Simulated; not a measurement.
# Zn2GaS4, r2SCAN: a self-consistent calculation at fixed positions

Program: an electronic-structure code (development build), plane waves with its own PAW datasets. The cell is a crystal's, with a point defect. It was generated, and needn't be a real material.

## Input

Lengths are in Å, energies in eV and positions fractional. Keys for the starting density, mixing and convergence are left out.

```yaml
crystal:
  lattice:
    - [-0.015488, 5.638117, 0.079386]
    - [5.456769, -0.015488, -0.118996]
    - [2.838107, 2.732949, -5.374528]
  atoms:
    - { symbol: Zn, position: [0.725143, 0.254763, 0.482741] }
    - { symbol: Zn, position: [0.285564, 0.751026, 0.509806] }
    - { symbol: Ga, position: [0.002888, 0.999998, 0.96742] }
    - { symbol: S, position: [0.59701, 0.65246, 0.25527] }
    - { symbol: S, position: [0.357242, 0.885878, 0.744857] }
    - { symbol: S, position: [0.097842, 0.114678, 0.280896] }
    - { symbol: S, position: [0.865126, 0.344563, 0.757759] }
kpoints:
  mp_grid: { grid: [4, 4, 4], shift: [0.0, 0.0, 0.5] }
magnetization:
  spin_polarized: false
scf:
  occupations: { method: methfessel_paxton, width: 0.0194 }
  lower_state_search: "off"
hamiltonian:
  pseudopotentials: { kind: paw }
  xc: r2scan
total_charge: 2
basis:
  ecutwfc: 500
```

## Result

- Free energy: -14074.7504 eV per cell, -2010.6786 eV per atom (its zero depends on the PAW datasets)
- Energy extrapolated to zero smearing: -14074.7503 eV per cell
- Valence electrons: 59
- k-points at the start of the run: 32
- Spin: not polarised

Electrons near each atom are the smooth valence density's integral over a sphere (radii in Å: Zn 1.40, Ga 1.40, S 1.32). The spheres may overlap, only waves up to 11 Å⁻¹ are summed, and the values aren't ionic charges.

| Atom | Electrons |
|---|---|
| Zn 1 | 11.21 |
| Zn 2 | 11.41 |
| Ga 3 | 12.06 |
| S 4 | 5.15 |
| S 5 | 5.22 |
| S 6 | 4.92 |
| S 7 | 5.08 |

Long-wave Fourier components of the smooth valence density, as its integral over the cell times exp(-iG·r), in electrons:

| h k l | d, Å | Re | Im |
|---|---|---|---|
| 0 0 1 | 5.349 | -10.7 | 1.90 |
| 1 0 0 | 5.046 | 7.22 | -0.20 |
| 0 1 1 | 4.946 | 9.90 | 2.54 |
| 1 0 1 | 4.929 | 16.1 | 2.93 |
| 0 1 0 | 4.775 | 12.1 | -0.05 |
| 1 -1 0 | 3.928 | -8.51 | 1.56 |
| 1 1 1 | 3.910 | -8.27 | 3.38 |
| 1 -1 -1 | 3.247 | 24.3 | 8.37 |
| 1 1 2 | 3.174 | 24.6 | 14.5 |
| 1 1 0 | 3.139 | 27.5 | -11.9 |
| 1 -1 1 | 3.091 | 25.9 | -8.54 |
| 1 0 -1 | 3.053 | 10.2 | -1.91 |
| 0 1 2 | 3.046 | 10.9 | 3.86 |
| 1 0 2 | 2.975 | 2.53 | 4.22 |

This state isn't known to be the ground state.
